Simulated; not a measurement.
# Pb2, r2SCAN: a self-consistent calculation at fixed positions

Program: an electronic-structure code (development build), plane waves with its own PAW datasets. The cell is a slab in vacuum. It was generated, and needn't be a real material.

## Input

Lengths are in Å, energies in eV and positions fractional. Keys for the starting density, mixing and convergence are left out.

```yaml
crystal:
  lattice:
    - [6.440203, 0.0, 0.0]
    - [-0.838352, 3.34335, 0.0]
    - [0.0, 0.0, 17.28358581]
  atoms:
    - { symbol: Pb, position: [0.139515, 0.841887, 0.4917961] }
    - { symbol: Pb, position: [0.629924, 0.572625, 0.50820391] }
kpoints:
  mp_grid: { grid: [3, 5, 1], shift: [0.5, 0.0, 0.0] }
magnetization:
  spin_polarized: false
scf:
  occupations: { method: fermi_dirac }
  lower_state_search: "off"
hamiltonian:
  pseudopotentials: { kind: paw }
  xc: r2scan
efield:
  axis: 3
  dipole_correction: true
basis:
  ecutwfc: 500
```

## Result

- Free energy: -23840.4336 eV per cell, -11920.2168 eV per atom (its zero depends on the PAW datasets)
- Energy extrapolated to zero smearing: -23840.4198 eV per cell
- Valence electrons: 28
- k-points at the start of the run: 8
- Spin: not polarised

Electrons near each atom are the smooth valence density's integral over a sphere (radii in Å: Pb 1.40). The spheres may overlap, only waves up to 11 Å⁻¹ are summed, and the values aren't ionic charges.

| Atom | Electrons |
|---|---|
| Pb 1 | 11.89 |
| Pb 2 | 11.89 |

Long-wave Fourier components of the smooth valence density, as its integral over the cell times exp(-iG·r), in electrons:

| h k l | d, Å | Re | Im |
|---|---|---|---|
| 0 0 1 | 17.284 | -27.3 | 0.00 |
| 0 0 2 | 8.642 | 25.4 | 0.00 |
| 1 0 0 | 6.247 | -0.54 | -0.48 |
| 1 0 1 | 5.875 | -0.35 | -0.31 |
| 1 0 -1 | 5.875 | 1.41 | 1.25 |
| 0 0 3 | 5.761 | -22.7 | 0.00 |
| 1 0 2 | 5.063 | 1.17 | 1.04 |
| 1 0 -2 | 5.063 | -2.16 | -1.91 |
| 0 0 4 | 4.321 | 19.7 | 0.00 |
| 1 0 3 | 4.235 | -1.84 | -1.62 |
| 1 0 -3 | 4.235 | 2.73 | 2.41 |
| 1 0 4 | 3.554 | 2.30 | 2.04 |
| 1 0 -4 | 3.554 | -3.08 | -2.73 |
| 0 0 5 | 3.457 | -16.6 | 0.00 |

This state isn't known to be the ground state.
